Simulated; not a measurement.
# PO4H4, a composed functional: a self-consistent calculation at fixed positions

Program: an electronic-structure code (development build), plane waves with its own PAW datasets. The system is an isolated atom, molecule or cluster in a periodic box.

## Input

Lengths are in Å, energies in eV and positions fractional. Keys for the starting density, mixing and convergence are left out.

```yaml
crystal:
  lattice:
    - [13.670735, 0.0, 0.0]
    - [0.0, 13.670735, 0.0]
    - [0.0, 0.0, 13.670735]
  atoms:
    - { symbol: P, position: [0.5, 0.5, 0.5] }
    - { symbol: O, position: [0.623120806, 0.5, 0.5] }
    - { symbol: H, position: [0.653111878, 0.5, 0.564371081] }
    - { symbol: O, position: [0.5, 0.623120806, 0.5] }
    - { symbol: H, position: [0.5, 0.653111878, 0.564371081] }
    - { symbol: O, position: [0.376879194, 0.5, 0.5] }
    - { symbol: H, position: [0.346888122, 0.5, 0.564371081] }
    - { symbol: O, position: [0.5, 0.376879194, 0.5] }
    - { symbol: H, position: [0.5, 0.346888122, 0.564371081] }
kpoints:
  mp_grid: { grid: [1, 1, 1], shift: [0.0, 0.0, 0.0] }
magnetization:
  spin_polarized: true
scf:
  occupations: { method: fermi_dirac, width: 0.0712 }
hamiltonian:
  pseudopotentials: { kind: paw }
  xc:
    exchange: { pbe: { weight: 1.0, kappa: 0.834, mu: 0.2339 } }
    correlation: lyp
basis:
  ecutwfc: 420
```

## Result

- Free energy: -3096.3848 eV per cell, -344.0428 eV per atom (its zero depends on the PAW datasets)
- Energy extrapolated to zero smearing: -3096.3839 eV per cell
- Valence electrons: 33
- k-points at the start of the run: 1
- Spin: collinear
- Total spin moment of the cell: about 1.0 μB

Electrons near each atom are the smooth valence density's integral over a sphere (radii in Å: P 1.39, O 0.95, H 0.66). The spheres may overlap, only waves up to 11 Å⁻¹ are summed, and the values aren't ionic charges. The spin moments are the program's own, from other spheres that don't overlap.

| Atom | Electrons | Spin moment, μB |
|---|---|---|
| P 1 | 7.20 | 0.19 |
| O 2 | 5.90 | 0.01 |
| H 3 | 1.03 | 0.01 |
| O 4 | 5.90 | 0.01 |
| H 5 | 1.03 | 0.01 |
| O 6 | 5.90 | 0.01 |
| H 7 | 1.03 | 0.01 |
| O 8 | 5.90 | 0.01 |
| H 9 | 1.03 | 0.01 |

Long-wave Fourier components of the smooth valence density, as its integral over the cell times exp(-iG·r), in electrons:

| h k l | d, Å | Re | Im |
|---|---|---|---|
| 0 0 1 | 13.671 | -32.0 | 1.05 |
| 0 1 0 | 13.671 | -28.0 | 0.00 |
| 1 0 0 | 13.671 | -28.0 | 0.00 |
| 0 1 1 | 9.667 | 27.2 | -0.82 |
| 0 1 -1 | 9.667 | 27.2 | 0.82 |
| 1 0 1 | 9.667 | 27.2 | -0.82 |
| 1 0 -1 | 9.667 | 27.2 | 0.82 |
| 1 1 0 | 9.667 | 23.2 | 0.00 |
| 1 -1 0 | 9.667 | 23.2 | 0.00 |
| 1 1 1 | 7.893 | -22.6 | 0.59 |
| 1 1 -1 | 7.893 | -22.6 | -0.59 |
| 1 -1 1 | 7.893 | -22.6 | 0.59 |
| 1 -1 -1 | 7.893 | -22.6 | -0.59 |
| 0 0 2 | 6.835 | 29.4 | -1.85 |

This state isn't known to be the ground state.
